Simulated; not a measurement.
# Mn2V2Li2O8, PBE +U: a self-consistent calculation at fixed positions

Program: an electronic-structure code (development build), plane waves with its own PAW datasets. The cell is a known structure type with other elements put in, at an estimated volume. It was generated, and needn't be a real material.

## Input

Lengths are in Å, energies in eV and positions fractional. Keys for the starting density, mixing and convergence are left out.

```yaml
crystal:
  lattice:
    - [0.0, 5.87067353, 0.0]
    - [5.71102385, 0.0, 0.0]
    - [2.85551192, 2.93533727, -4.42068832]
  atoms:
    - { symbol: Mn, position: [0.637, 0.387, 0.226] }
    - { symbol: Mn, position: [0.363, 0.613, 0.774] }
    - { symbol: V, position: [0.0, 0.0, 0.0] }
    - { symbol: V, position: [0.5, 0.0, 0.0] }
    - { symbol: Li, position: [0.0, 0.0, 0.5] }
    - { symbol: Li, position: [0.0, 0.5, 0.5] }
    - { symbol: O, position: [0.285, 0.275, 0.45] }
    - { symbol: O, position: [0.765, 0.275, 0.45] }
    - { symbol: O, position: [0.715, 0.725, 0.55] }
    - { symbol: O, position: [0.235, 0.725, 0.55] }
    - { symbol: O, position: [0.25, 0.23, 0.0] }
    - { symbol: O, position: [0.25, 0.77, 0.0] }
    - { symbol: O, position: [0.75, 0.23, 0.0] }
    - { symbol: O, position: [0.75, 0.77, 0.0] }
kpoints:
  mp_grid: { grid: [4, 4, 4], shift: [0.0, 0.0, 0.5] }
magnetization:
  spin_polarized: true
scf:
  occupations: { method: fermi_dirac }
hamiltonian:
  pseudopotentials: { kind: paw }
  xc: pbe
  hubbard:
    projectors: all-electron-ortho-atomic
    sites:
      - { species: Mn, l: d, u: 4.31, j: 0.95 }
      - { species: V, l: d, u: 7.71, j: 0.48 }
basis:
  ecutwfc: 420
```

## Result

- Free energy: -18563.5823 eV per cell, -1325.9702 eV per atom (its zero depends on the PAW datasets)
- Energy extrapolated to zero smearing: -18563.5715 eV per cell
- Valence electrons: 110
- k-points at the start of the run: 32 (the crystal's symmetry wasn't imposed)
- Spin: collinear
- Total spin moment of the cell: about 10.0 μB

Electrons near each atom are the smooth valence density's integral over a sphere (radii in Å: Mn 1.40, V 1.40, Li 1.40, O 0.95). The spheres may overlap, only waves up to 11 Å⁻¹ are summed, and the values aren't ionic charges. The spin moments are the program's own, from other spheres that don't overlap.

| Atom | Electrons | Spin moment, μB |
|---|---|---|
| Mn 1 | 16.12 | 2.29 |
| Mn 2 | 16.12 | 2.29 |
| V 3 | 12.45 | 1.61 |
| V 4 | 12.45 | 1.61 |
| Li 5 | 3.24 | 0.01 |
| Li 6 | 3.24 | 0.01 |
| O 7 | 5.69 | 0.03 |
| O 8 | 5.69 | 0.03 |
| O 9 | 5.69 | 0.03 |
| O 10 | 5.69 | 0.03 |
| O 11 | 5.82 | -0.02 |
| O 12 | 5.82 | -0.02 |
| O 13 | 5.82 | -0.02 |
| O 14 | 5.82 | -0.02 |

Long-wave Fourier components of the smooth valence density, as its integral over the cell times exp(-iG·r), in electrons:

| h k l | d, Å | Re | Im |
|---|---|---|---|
| 1 0 1 | 4.891 | 13.1 | 0.00 |
| 1 0 0 | 4.891 | -13.1 | 0.00 |
| 0 1 0 | 4.797 | 1.16 | 0.00 |
| 0 1 1 | 4.797 | 1.16 | 0.00 |
| 0 0 1 | 4.421 | 20.1 | 0.00 |
| 1 -1 1 | 3.004 | -20.4 | 0.00 |
| 1 1 2 | 3.004 | -20.4 | 0.00 |
| 1 1 0 | 3.004 | 20.4 | 0.00 |
| 1 -1 -1 | 3.004 | 20.4 | 0.00 |
| 2 0 1 | 2.935 | -7.91 | 0.00 |
| 0 2 1 | 2.856 | 32.1 | 0.00 |
| 1 0 2 | 2.634 | 18.3 | 0.00 |
| 1 0 -1 | 2.634 | -18.3 | 0.00 |
| 0 1 -1 | 2.619 | 34.4 | 0.00 |

This state isn't known to be the ground state.
